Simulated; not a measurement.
# Cs2InAgCl6, LDA: a self-consistent calculation at fixed positions

Program: an electronic-structure code (development build), plane waves with its own PAW datasets. The cell is a slab in vacuum. It was generated, and needn't be a real material.

## Input

Lengths are in Å, energies in eV and positions fractional. Keys for the starting density, mixing and convergence are left out.

```yaml
crystal:
  lattice:
    - [7.487086, 0.0, 0.0]
    - [3.863156, -6.360511, 0.0]
    - [0.0, 0.0, 21.77267774]
  atoms:
    - { symbol: Cs, position: [0.54236, 0.51377, 0.60960245] }
    - { symbol: Cs, position: [0.845561, 0.891678, 0.4561845] }
    - { symbol: In, position: [0.172702, 0.194592, 0.5346356] }
    - { symbol: Ag, position: [0.533385, 0.55654, 0.39039755] }
    - { symbol: Cl, position: [0.531674, 0.010461, 0.5973223] }
    - { symbol: Cl, position: [0.028274, 0.508313, 0.6084194] }
    - { symbol: Cl, position: [0.869238, 0.38106, 0.47066639] }
    - { symbol: Cl, position: [0.35288, 0.869045, 0.4661241] }
    - { symbol: Cl, position: [0.398821, 0.326862, 0.46018603] }
    - { symbol: Cl, position: [0.009083, 0.073092, 0.59557086] }
kpoints:
  mp_grid: { grid: [3, 3, 1], shift: [0.0, 0.5, 0.0] }
magnetization:
  spin_polarized: false
scf:
  occupations: { method: gaussian, width: 0.0146 }
  lower_state_search: "off"
hamiltonian:
  pseudopotentials: { kind: paw }
  xc: lda
efield:
  axis: 3
  dipole_correction: true
  amplitude: -0.032
basis:
  ecutwfc: 420
```

## Result

- Free energy: -30200.0307 eV per cell, -3020.0031 eV per atom (its zero depends on the PAW datasets)
- Energy extrapolated to zero smearing: -30200.0307 eV per cell
- Valence electrons: 92
- k-points at the start of the run: 5
- Spin: not polarised

Electrons near each atom are the smooth valence density's integral over a sphere (radii in Å: Cs 1.40, In 1.40, Ag 1.40, Cl 1.28). The spheres may overlap, only waves up to 11 Å⁻¹ are summed, and the values aren't ionic charges.

| Atom | Electrons |
|---|---|
| Cs 1 | 6.66 |
| Cs 2 | 6.66 |
| In 3 | 11.50 |
| Ag 4 | 17.78 |
| Cl 5 | 6.11 |
| Cl 6 | 6.14 |
| Cl 7 | 6.20 |
| Cl 8 | 6.17 |
| Cl 9 | 6.12 |
| Cl 10 | 6.24 |

Long-wave Fourier components of the smooth valence density, as its integral over the cell times exp(-iG·r), in electrons:

| h k l | d, Å | Re | Im |
|---|---|---|---|
| 0 0 1 | 21.773 | -79.3 | 1.95 |
| 0 0 2 | 10.886 | 47.5 | -1.79 |
| 0 0 3 | 7.258 | -11.4 | -0.90 |
| 1 1 0 | 6.505 | 6.16 | -19.0 |
| 1 0 0 | 6.399 | -12.5 | -3.26 |
| 0 1 0 | 6.361 | -11.3 | -7.60 |
| 1 1 1 | 6.233 | -4.94 | 5.58 |
| 1 1 -1 | 6.233 | -1.42 | 27.1 |
| 1 0 1 | 6.139 | 12.4 | 15.7 |
| 1 0 -1 | 6.139 | 4.89 | -7.42 |
| 0 1 1 | 6.105 | 14.2 | 17.0 |
| 0 1 -1 | 6.105 | 0.03 | -0.44 |
| 1 1 2 | 5.584 | -2.28 | 7.18 |
| 1 1 -2 | 5.584 | -5.88 | -26.6 |

This state isn't known to be the ground state.
